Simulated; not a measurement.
# RuScBa2O6, PBE +U: a self-consistent calculation at fixed positions

Program: an electronic-structure code (development build), plane waves with its own PAW datasets. The cell is a known structure type with other elements put in, at an estimated volume. It was generated, and needn't be a real material.

## Input

Lengths are in Å, energies in eV and positions fractional. Keys for the starting density, mixing and convergence are left out.

```yaml
crystal:
  lattice:
    - [0.0, 4.06470145, 4.06470145]
    - [4.06470145, 0.0, 4.06470145]
    - [4.06470145, 4.06470145, 0.0]
  atoms:
    - { symbol: Ru, position: [0.0, 0.0, 0.0], spin: 3.0 }
    - { symbol: Sc, position: [0.5, 0.5, 0.5] }
    - { symbol: Ba, position: [0.25, 0.25, 0.25] }
    - { symbol: Ba, position: [0.75, 0.75, 0.75] }
    - { symbol: O, position: [0.76078176, 0.23921824, 0.23921824] }
    - { symbol: O, position: [0.23921824, 0.76078176, 0.76078176] }
    - { symbol: O, position: [0.23921824, 0.76078176, 0.23921824] }
    - { symbol: O, position: [0.76078176, 0.23921824, 0.76078176] }
    - { symbol: O, position: [0.23921824, 0.23921824, 0.76078176] }
    - { symbol: O, position: [0.76078176, 0.76078176, 0.23921824] }
kpoints:
  mp_grid: { grid: [4, 4, 4], shift: [0.0, 0.0, 0.0] }
magnetization:
  spin_polarized: true
scf:
  occupations: { method: gaussian, width: 0.0382 }
hamiltonian:
  pseudopotentials: { kind: paw }
  xc: pbe
  hubbard:
    projectors: all-electron-ortho-atomic
    sites: [{ species: Ru, l: d, u_eff: 3.01 }]
basis:
  ecutwfc: 420
```

## Result

- Free energy: -23325.3044 eV per cell, -2332.5304 eV per atom (its zero depends on the PAW datasets)
- Energy extrapolated to zero smearing: -23325.3044 eV per cell
- Valence electrons: 83
- k-points at the start of the run: 8
- Spin: collinear
- Total spin moment of the cell: about 3.0 μB

Electrons near each atom are the smooth valence density's integral over a sphere (radii in Å: Ru 1.40, Sc 1.40, Ba 1.40, O 0.95). The spheres may overlap, only waves up to 11 Å⁻¹ are summed, and the values aren't ionic charges. The spin moments are the program's own, from other spheres that don't overlap.

| Atom | Electrons | Spin moment, μB |
|---|---|---|
| Ru 1 | 15.94 | 1.50 |
| Sc 2 | 10.00 | 0.01 |
| Ba 3 | 7.41 | 0.01 |
| Ba 4 | 7.41 | 0.01 |
| O 5 | 5.71 | 0.12 |
| O 6 | 5.71 | 0.12 |
| O 7 | 5.71 | 0.12 |
| O 8 | 5.71 | 0.12 |
| O 9 | 5.71 | 0.12 |
| O 10 | 5.71 | 0.12 |

Eigenvalues of the Hubbard occupation matrices (spin up; spin down):

- Ru 1 4d: 0.50 0.50 0.99 0.99 0.99; 0.39 0.39 0.39 0.45 0.45

Long-wave Fourier components of the smooth valence density, as its integral over the cell times exp(-iG·r), in electrons:

| h k l | d, Å | Re | Im |
|---|---|---|---|
| 0 0 1 | 4.694 | 6.33 | 0.00 |
| 0 1 0 | 4.694 | 6.33 | 0.00 |
| 1 0 0 | 4.694 | 6.33 | 0.00 |
| 1 1 1 | 4.694 | 6.33 | 0.00 |
| 0 1 1 | 4.065 | 19.2 | 0.00 |
| 1 0 1 | 4.065 | 19.2 | 0.00 |
| 1 1 0 | 4.065 | 19.2 | 0.00 |
| 0 1 -1 | 2.874 | 12.7 | 0.00 |
| 1 0 -1 | 2.874 | 12.7 | 0.00 |
| 1 1 2 | 2.874 | 12.7 | 0.00 |
| 1 2 1 | 2.874 | 12.7 | 0.00 |
| 1 -1 0 | 2.874 | 12.7 | 0.00 |
| 2 1 1 | 2.874 | 12.7 | 0.00 |
| 0 1 2 | 2.451 | 1.91 | 0.00 |

This state isn't known to be the ground state.
